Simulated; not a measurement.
# B3N6LiSr4, PBE: a self-consistent calculation at fixed positions

Program: an electronic-structure code (development build), plane waves with its own PAW datasets. The cell is a slab in vacuum. It was generated, and needn't be a real material.

## Input

Lengths are in Å, energies in eV and positions fractional. Keys for the starting density, mixing and convergence are left out.

```yaml
crystal:
  lattice:
    - [6.50861, 0.0, 0.0]
    - [-2.182157, 6.098567, 0.0]
    - [0.0, 0.0, 18.3531662]
  atoms:
    - { symbol: B, position: [0.184263, 0.829599, 0.44980934] }
    - { symbol: B, position: [0.894984, 0.07741, 0.5956422] }
    - { symbol: B, position: [0.653771, 0.311242, 0.44957389] }
    - { symbol: "N", position: [0.104596, 0.92325, 0.39759783] }
    - { symbol: "N", position: [0.741836, 0.887261, 0.5872732] }
    - { symbol: "N", position: [0.256567, 0.728078, 0.50126521] }
    - { symbol: "N", position: [0.090952, 0.268371, 0.59927251] }
    - { symbol: "N", position: [0.762186, 0.251988, 0.40359536] }
    - { symbol: "N", position: [0.560331, 0.41224, 0.5022971] }
    - { symbol: Li, position: [0.413993, 0.573542, 0.59973066] }
    - { symbol: Sr, position: [0.172593, 0.325536, 0.44289297] }
    - { symbol: Sr, position: [0.415009, 0.056225, 0.60240218] }
    - { symbol: Sr, position: [0.921795, 0.569567, 0.59063576] }
    - { symbol: Sr, position: [0.679637, 0.836153, 0.4489432] }
kpoints:
  mp_grid: { grid: [3, 3, 1], shift: [0.0, 0.5, 0.0] }
magnetization:
  spin_polarized: false
scf:
  occupations: { method: fermi_dirac }
hamiltonian:
  pseudopotentials: { kind: paw }
  xc: pbe
basis:
  ecutwfc: 420
```

## Result

- Free energy: -17161.8500 eV per cell, -1225.8464 eV per atom (its zero depends on the PAW datasets)
- Energy extrapolated to zero smearing: -17161.7964 eV per cell
- Valence electrons: 82
- k-points at the start of the run: 5
- Spin: not polarised

Electrons near each atom are the smooth valence density's integral over a sphere (radii in Å: B 1.15, N 1.02, Li 1.40, Sr 1.40). The spheres may overlap, only waves up to 11 Å⁻¹ are summed, and the values aren't ionic charges.

| Atom | Electrons |
|---|---|
| B 1 | 4.52 |
| B 2 | 4.18 |
| B 3 | 4.57 |
| N 4 | 4.96 |
| N 5 | 5.10 |
| N 6 | 5.08 |
| N 7 | 4.88 |
| N 8 | 5.11 |
| N 9 | 4.96 |
| Li 10 | 2.55 |
| Sr 11 | 8.03 |
| Sr 12 | 8.01 |
| Sr 13 | 8.08 |
| Sr 14 | 8.03 |

Long-wave Fourier components of the smooth valence density, as its integral over the cell times exp(-iG·r), in electrons:

| h k l | d, Å | Re | Im |
|---|---|---|---|
| 0 0 1 | 18.353 | -71.0 | 5.66 |
| 0 0 2 | 9.177 | 43.2 | -7.20 |
| 1 0 0 | 6.128 | 3.43 | 0.96 |
| 0 0 3 | 6.118 | -11.0 | 3.38 |
| 0 1 0 | 6.099 | 3.53 | -1.94 |
| 1 0 1 | 5.813 | -1.85 | -1.66 |
| 1 0 -1 | 5.813 | -2.08 | 0.27 |
| 0 1 1 | 5.787 | -2.64 | 0.08 |
| 0 1 -1 | 5.787 | -1.03 | 1.68 |
| 1 -1 0 | 5.309 | -0.73 | 2.05 |
| 1 -1 1 | 5.099 | 0.21 | -3.58 |
| 1 -1 -1 | 5.099 | 0.27 | -0.94 |
| 1 0 2 | 5.096 | -1.62 | 1.15 |
| 1 0 -2 | 5.096 | -1.83 | -1.34 |

This state isn't known to be the ground state.
